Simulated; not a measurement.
# Ag6Se4Rb2, a composed functional: a self-consistent calculation at fixed positions

Program: an electronic-structure code (development build), plane waves with its own PAW datasets. The cell is strained, with displaced atoms. It was generated, and needn't be a real material.

## Input

Lengths are in Å, energies in eV and positions fractional. Keys for the starting density, mixing and convergence are left out.

```yaml
crystal:
  lattice:
    - [0.047743, 4.504124, -0.002293]
    - [8.281266, -2.161852, -0.061464]
    - [3.64138, 0.043102, -7.914367]
  atoms:
    - { symbol: Ag, position: [0.069321, 0.102142, 0.608009] }
    - { symbol: Ag, position: [0.955792, 0.889164, 0.395546] }
    - { symbol: Se, position: [0.517169, 0.057196, 0.777092] }
    - { symbol: Se, position: [0.481673, 0.945998, 0.22845] }
    - { symbol: Ag, position: [0.594074, 0.181265, 0.362478] }
    - { symbol: Ag, position: [0.393753, 0.81932, 0.631143] }
    - { symbol: Ag, position: [0.68895, 0.384821, 0.557276] }
    - { symbol: Ag, position: [0.285295, 0.614226, 0.433912] }
    - { symbol: Se, position: [0.180802, 0.394358, 0.304857] }
    - { symbol: Se, position: [0.80186, 0.597691, 0.702496] }
    - { symbol: Rb, position: [0.165213, 0.275885, 0.9625] }
    - { symbol: Rb, position: [0.871709, 0.734099, 0.04865] }
kpoints:
  mp_grid: { grid: [4, 3, 3], shift: [0.0, 0.5, 0.5] }
magnetization:
  spin_polarized: false
scf:
  occupations: { method: fermi_dirac }
  lower_state_search: "off"
hamiltonian:
  pseudopotentials: { kind: paw }
  xc: { exchange: r2scan, correlation: pbe }
basis:
  ecutwfc: 500
```

## Result

- Free energy: -74093.4126 eV per cell, -6174.4510 eV per atom (its zero depends on the PAW datasets)
- Energy extrapolated to zero smearing: -74093.4117 eV per cell
- Valence electrons: 196
- k-points at the start of the run: 19
- Spin: not polarised

Electrons near each atom are the smooth valence density's integral over a sphere (radii in Å: Ag 1.40, Se 1.40, Rb 1.40). The spheres may overlap, only waves up to 11 Å⁻¹ are summed, and the values aren't ionic charges.

| Atom | Electrons |
|---|---|
| Ag 1 | 18.08 |
| Ag 2 | 18.09 |
| Se 3 | 15.12 |
| Se 4 | 15.14 |
| Ag 5 | 18.02 |
| Ag 6 | 18.00 |
| Ag 7 | 18.11 |
| Ag 8 | 18.12 |
| Se 9 | 15.09 |
| Se 10 | 15.06 |
| Rb 11 | 7.47 |
| Rb 12 | 7.48 |

Long-wave Fourier components of the smooth valence density, as its integral over the cell times exp(-iG·r), in electrons:

| h k l | d, Å | Re | Im |
|---|---|---|---|
| 0 0 1 | 7.887 | -74.3 | -1.43 |
| 0 1 0 | 7.518 | 18.1 | -0.17 |
| 0 1 1 | 7.171 | -1.43 | -0.28 |
| 0 1 -1 | 4.560 | 7.11 | -0.84 |
| 1 0 0 | 4.337 | -14.6 | -4.38 |
| 0 1 2 | 4.330 | -7.17 | -0.95 |
| 1 -1 0 | 4.292 | -20.7 | -6.03 |
| 0 2 1 | 4.145 | 22.7 | 0.95 |
| 1 0 1 | 4.015 | -12.3 | 0.76 |
| 1 -1 -1 | 3.976 | -13.0 | 0.08 |
| 0 0 2 | 3.943 | -10.5 | 1.99 |
| 0 2 0 | 3.759 | 7.73 | 1.08 |
| 1 0 -1 | 3.617 | 15.1 | 3.97 |
| 1 -1 1 | 3.592 | 27.5 | 5.17 |

This state isn't known to be the ground state.
